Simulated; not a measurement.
# Ca8H4N4, PBE: a self-consistent calculation at fixed positions

Program: an electronic-structure code (development build), plane waves with its own PAW datasets. The cell is a crystal's, with a point defect. It was generated, and needn't be a real material.

## Input

Lengths are in Å, energies in eV and positions fractional. Keys for the starting density, mixing and convergence are left out.

```yaml
crystal:
  lattice:
    - [-0.017356, 5.115983, 4.896647]
    - [5.019938, 0.053065, 4.826225]
    - [5.141823, 5.167446, -0.06882]
  atoms:
    - { symbol: Ca, position: [0.997546, 0.00056, 0.001401] }
    - { symbol: H, position: [0.505233, 0.995569, 0.003125] }
    - { symbol: H, position: [0.996004, 0.000919, 0.491034] }
    - { symbol: H, position: [0.989722, 0.505896, 0.009949] }
    - { symbol: Ca, position: [0.253932, 0.253333, 0.24565] }
    - { symbol: Ca, position: [0.247068, 0.749241, 0.752823] }
    - { symbol: Ca, position: [0.254822, 0.237986, 0.750481] }
    - { symbol: Ca, position: [0.75089, 0.251069, 0.744969] }
    - { symbol: Ca, position: [0.748372, 0.25251, 0.247975] }
    - { symbol: H, position: [0.746456, 0.754715, 0.754046] }
    - { symbol: Ca, position: [0.25244, 0.758307, 0.246039] }
    - { symbol: Ca, position: [0.751859, 0.742137, 0.257081] }
    - { symbol: "N", position: [0.50411, 0.492269, 0.49357] }
    - { symbol: "N", position: [0.013102, 0.51156, 0.488669] }
    - { symbol: "N", position: [0.49603, 0.508883, 0.999099] }
    - { symbol: "N", position: [0.489166, 0.009054, 0.501994] }
kpoints:
  mp_grid: { grid: [3, 3, 3], shift: [0.0, 0.5, 0.5] }
magnetization:
  spin_polarized: false
scf:
  occupations: { method: fermi_dirac }
  lower_state_search: "off"
hamiltonian:
  pseudopotentials: { kind: paw }
  xc: pbe
basis:
  ecutwfc: 420
```

## Result

- Free energy: -16129.0941 eV per cell, -1008.0684 eV per atom (its zero depends on the PAW datasets)
- Energy extrapolated to zero smearing: -16128.9362 eV per cell
- Valence electrons: 104
- k-points at the start of the run: 14
- Spin: not polarised

Electrons near each atom are the smooth valence density's integral over a sphere (radii in Å: Ca 1.40, H 0.66, N 1.02). The spheres may overlap, only waves up to 11 Å⁻¹ are summed, and the values aren't ionic charges.

| Atom | Electrons |
|---|---|
| Ca 1 | 9.20 |
| H 2 | 0.62 |
| H 3 | 0.61 |
| H 4 | 0.62 |
| Ca 5 | 8.55 |
| Ca 6 | 8.62 |
| Ca 7 | 8.69 |
| Ca 8 | 8.59 |
| Ca 9 | 8.65 |
| H 10 | 0.40 |
| Ca 11 | 8.66 |
| Ca 12 | 8.67 |
| N 13 | 4.63 |
| N 14 | 4.55 |
| N 15 | 4.54 |
| N 16 | 4.57 |

Long-wave Fourier components of the smooth valence density, as the integral over the cell of the density times exp(-iG·r), in electrons:

| h k l | d, Å | Re | Im |
|---|---|---|---|
| 0 0 1 | 5.901 | -0.24 | -8.02 |
| 1 0 0 | 5.825 | -0.73 | -7.77 |
| 1 1 1 | 5.792 | 14.9 | 6.45 |
| 0 1 0 | 5.715 | -0.06 | -7.10 |
| 1 0 1 | 5.114 | 13.9 | -0.58 |
| 0 1 1 | 5.087 | 13.8 | 1.63 |
| 1 1 0 | 4.894 | 13.6 | -0.07 |
| 1 1 2 | 3.644 | -0.22 | 0.33 |
| 1 0 -1 | 3.577 | 0.09 | -0.14 |
| 1 -1 0 | 3.570 | 0.09 | -1.91 |
| 2 1 1 | 3.537 | -0.25 | -0.54 |
| 0 1 -1 | 3.535 | 0.12 | -0.72 |
| 1 2 1 | 3.479 | -0.13 | -0.81 |
| 0 1 2 | 3.100 | -2.01 | 4.31 |

This state isn't known to be the ground state.
